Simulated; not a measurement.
# PbOSr3, PBEsol: a self-consistent calculation at fixed positions

Program: an electronic-structure code (development build), plane waves with its own PAW datasets. The cell is a known structure type with other elements put in, at an estimated volume, with no exact symmetry. It was generated, and needn't be a real material.

## Input

Lengths are in Å, energies in eV and positions fractional. Keys for the starting density, mixing and convergence are left out.

```yaml
crystal:
  lattice:
    - [5.13572856, -0.0283201, -0.05896688]
    - [-0.0283201, 5.02704804, 0.03790007]
    - [-0.05896688, 0.03790007, 4.91236271]
  atoms:
    - { symbol: Pb, position: [0.016115, 0.975786, 0.006212] }
    - { symbol: O, position: [0.516776, 0.509899, 0.493978] }
    - { symbol: Sr, position: [0.98663, 0.485871, 0.490014] }
    - { symbol: Sr, position: [0.501645, 0.979898, 0.518533] }
    - { symbol: Sr, position: [0.485496, 0.503066, 0.98053] }
kpoints:
  mp_grid: { grid: [4, 4, 4], shift: [0.0, 0.0, 0.0] }
magnetization:
  spin_polarized: false
scf:
  occupations: { method: methfessel_paxton, width: 0.2839 }
  lower_state_search: "off"
hamiltonian:
  pseudopotentials: { kind: paw }
  xc: pbesol
basis:
  ecutwfc: 420
```

## Result

- Free energy: -22797.1814 eV per cell, -4559.4363 eV per atom (its zero depends on the PAW datasets)
- Energy extrapolated to zero smearing: -22797.1823 eV per cell
- Valence electrons: 50
- k-points at the start of the run: 36
- Spin: not polarised

Electrons near each atom are the smooth valence density's integral over a sphere (radii in Å: Pb 1.40, O 0.95, Sr 1.40). The spheres may overlap, only waves up to 11 Å⁻¹ are summed, and the values aren't ionic charges.

| Atom | Electrons |
|---|---|
| Pb 1 | 12.20 |
| O 2 | 5.65 |
| Sr 3 | 8.13 |
| Sr 4 | 8.15 |
| Sr 5 | 8.16 |

Long-wave Fourier components of the smooth valence density, as the integral over the cell of the density times exp(-iG·r), in electrons:

| h k l | d, Å | Re | Im |
|---|---|---|---|
| 1 0 0 | 5.134 | -1.59 | -0.52 |
| 0 1 0 | 5.026 | -1.72 | 2.46 |
| 0 0 1 | 4.911 | -1.58 | 0.61 |
| 1 -1 0 | 3.611 | 8.13 | -1.07 |
| 1 0 -1 | 3.591 | 8.28 | -0.64 |
| 1 1 0 | 3.572 | 8.38 | -1.61 |
| 0 1 1 | 3.539 | 8.20 | 1.06 |
| 1 0 1 | 3.508 | 8.28 | -4.21 |
| 0 1 -1 | 3.486 | 8.22 | 0.75 |
| 1 -1 -1 | 2.948 | 16.2 | -1.65 |
| 1 1 -1 | 2.897 | 15.9 | 2.85 |
| 1 1 1 | 2.881 | 15.7 | 2.55 |
| 1 -1 1 | 2.872 | 15.2 | -1.85 |
| 2 0 0 | 2.567 | 21.2 | -0.87 |

This state isn't known to be the ground state.
